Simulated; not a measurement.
# S6Cs4, revPBE: a self-consistent calculation at fixed positions

Program: an electronic-structure code (development build), plane waves with its own PAW datasets. The cell is strained, with displaced atoms. It was generated, and needn't be a real material.

## Input

Lengths are in Å, energies in eV and positions fractional. Keys for the starting density, mixing and convergence are left out.

```yaml
crystal:
  lattice:
    - [3.821442, 5.39925, 0.033281]
    - [3.882946, -5.44261, -0.068126]
    - [0.036647, -0.075191, -7.967497]
  atoms:
    - { symbol: S, position: [0.777362, 0.177221, 0.009294] }
    - { symbol: S, position: [0.243368, 0.818499, 0.473324] }
    - { symbol: Cs, position: [0.112012, 0.944284, 0.018066] }
    - { symbol: Cs, position: [0.884243, 0.08779, 0.491092] }
    - { symbol: S, position: [0.067411, 0.367628, 0.145484] }
    - { symbol: S, position: [0.93025, 0.598959, 0.686139] }
    - { symbol: S, position: [0.655543, 0.95049, 0.101145] }
    - { symbol: S, position: [0.387917, 0.043376, 0.635175] }
    - { symbol: Cs, position: [0.572361, 0.442777, 0.321252] }
    - { symbol: Cs, position: [0.398299, 0.609998, 0.825838] }
kpoints:
  mp_grid: { grid: [3, 3, 3], shift: [0.0, 0.5, 0.5] }
magnetization:
  spin_polarized: false
scf:
  occupations: { method: fermi_dirac }
  lower_state_search: "off"
hamiltonian:
  pseudopotentials: { kind: paw }
  xc: revpbe
basis:
  ecutwfc: 420
```

## Result

- Free energy: -28141.0471 eV per cell, -2814.1047 eV per atom (its zero depends on the PAW datasets)
- Energy extrapolated to zero smearing: -28141.0166 eV per cell
- Valence electrons: 72
- k-points at the start of the run: 14
- Spin: not polarised

Electrons near each atom are the smooth valence density's integral over a sphere (radii in Å: S 1.32, Cs 1.40). The spheres may overlap, only waves up to 11 Å⁻¹ are summed, and the values aren't ionic charges.

| Atom | Electrons |
|---|---|
| S 1 | 6.25 |
| S 2 | 5.36 |
| Cs 3 | 6.75 |
| Cs 4 | 6.72 |
| S 5 | 5.34 |
| S 6 | 5.11 |
| S 7 | 6.22 |
| S 8 | 5.50 |
| Cs 9 | 6.70 |
| Cs 10 | 6.73 |

Long-wave Fourier components of the smooth valence density, as its integral over the cell times exp(-iG·r), in electrons:

| h k l | d, Å | Re | Im |
|---|---|---|---|
| 0 0 1 | 7.966 | 2.11 | -0.86 |
| 0 1 0 | 6.313 | 6.89 | 0.22 |
| 1 0 0 | 6.247 | 2.57 | -0.09 |
| 1 -1 0 | 5.420 | -5.31 | 3.63 |
| 0 1 1 | 4.992 | -7.04 | -2.22 |
| 1 0 -1 | 4.924 | -3.70 | 2.27 |
| 1 0 1 | 4.907 | 7.57 | 0.57 |
| 0 1 -1 | 4.904 | 8.98 | -0.77 |
| 1 -1 -1 | 4.521 | -2.21 | 11.9 |
| 1 -1 1 | 4.443 | 4.27 | 4.48 |
| 0 0 2 | 3.983 | 7.73 | -6.30 |
| 1 1 0 | 3.852 | 10.8 | -1.90 |
| 1 1 1 | 3.480 | -0.50 | -0.87 |
| 1 1 -1 | 3.456 | -0.81 | 4.29 |

This state isn't known to be the ground state.
